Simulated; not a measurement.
# Sr2FeN2, PBE0: a self-consistent calculation at fixed positions

Program: an electronic-structure code (development build), plane waves with its own PAW datasets. The cell is a known structure type with other elements put in, at an estimated volume. It was generated, and needn't be a real material.

## Input

Lengths are in Å, energies in eV and positions fractional. Keys for the starting density, mixing and convergence are left out.

```yaml
crystal:
  lattice:
    - [0.0, 3.96169392, 0.0]
    - [3.96169392, 0.0, 0.0]
    - [1.98084646, 1.98084646, -6.22831302]
  atoms:
    - { symbol: Sr, position: [0.3443, 0.3443, 0.3114] }
    - { symbol: Sr, position: [0.6557, 0.6557, 0.6886] }
    - { symbol: Fe, position: [0.0, 0.0, 0.0], spin: 4.0 }
    - { symbol: "N", position: [0.1411, 0.1411, 0.7178] }
    - { symbol: "N", position: [0.8589, 0.8589, 0.2822] }
kpoints:
  mp_grid: { grid: [5, 5, 3], shift: [0, 0, 0] }
magnetization:
  spin_polarized: true
scf:
  occupations: { method: cold, width: 0.1045 }
hamiltonian:
  pseudopotentials: { kind: paw }
  xc: pbe0
basis:
  ecutwfc: 420
```

## Result

- Free energy: -12342.6797 eV per cell, -2468.5359 eV per atom (its zero depends on the PAW datasets)
- Energy extrapolated to zero smearing: -12342.6797 eV per cell
- Valence electrons: 46
- k-points at the start of the run: 24
- Spin: collinear
- Total spin moment of the cell: about 4.0 μB

Electrons near each atom are the smooth valence density's integral over a sphere (radii in Å: Sr 1.40, Fe 1.40, N 1.02). The spheres may overlap, only waves up to 11 Å⁻¹ are summed, and the values aren't ionic charges. The spin moments are the program's own, from other spheres that don't overlap.

| Atom | Electrons | Spin moment, μB |
|---|---|---|
| Sr 1 | 8.07 | 0.01 |
| Sr 2 | 8.07 | 0.01 |
| Fe 3 | 16.27 | 3.07 |
| N 4 | 4.87 | 0.14 |
| N 5 | 4.87 | 0.14 |

Long-wave Fourier components of the smooth valence density, as the integral over the cell of the density times exp(-iG·r), in electrons:

| h k l | d, Å | Re | Im |
|---|---|---|---|
| 0 0 1 | 6.228 | 6.54 | 0.00 |
| 0 1 1 | 3.775 | 11.3 | 0.00 |
| 1 0 1 | 3.775 | 11.3 | 0.00 |
| 0 1 0 | 3.775 | 11.3 | 0.00 |
| 1 0 0 | 3.775 | 11.3 | 0.00 |
| 0 0 2 | 3.114 | -2.45 | 0.00 |
| 0 1 2 | 2.866 | 13.6 | 0.00 |
| 0 1 -1 | 2.866 | 13.6 | 0.00 |
| 1 0 2 | 2.866 | 13.6 | 0.00 |
| 1 0 -1 | 2.866 | 13.6 | 0.00 |
| 1 1 1 | 2.801 | 25.9 | 0.00 |
| 1 -1 0 | 2.801 | 25.9 | 0.00 |
| 1 1 0 | 2.555 | 6.03 | 0.00 |
| 1 1 2 | 2.555 | 6.03 | 0.00 |

This state isn't known to be the ground state. A hybrid can settle in a wrong state on a partly filled d or f shell, so these values are doubtful.
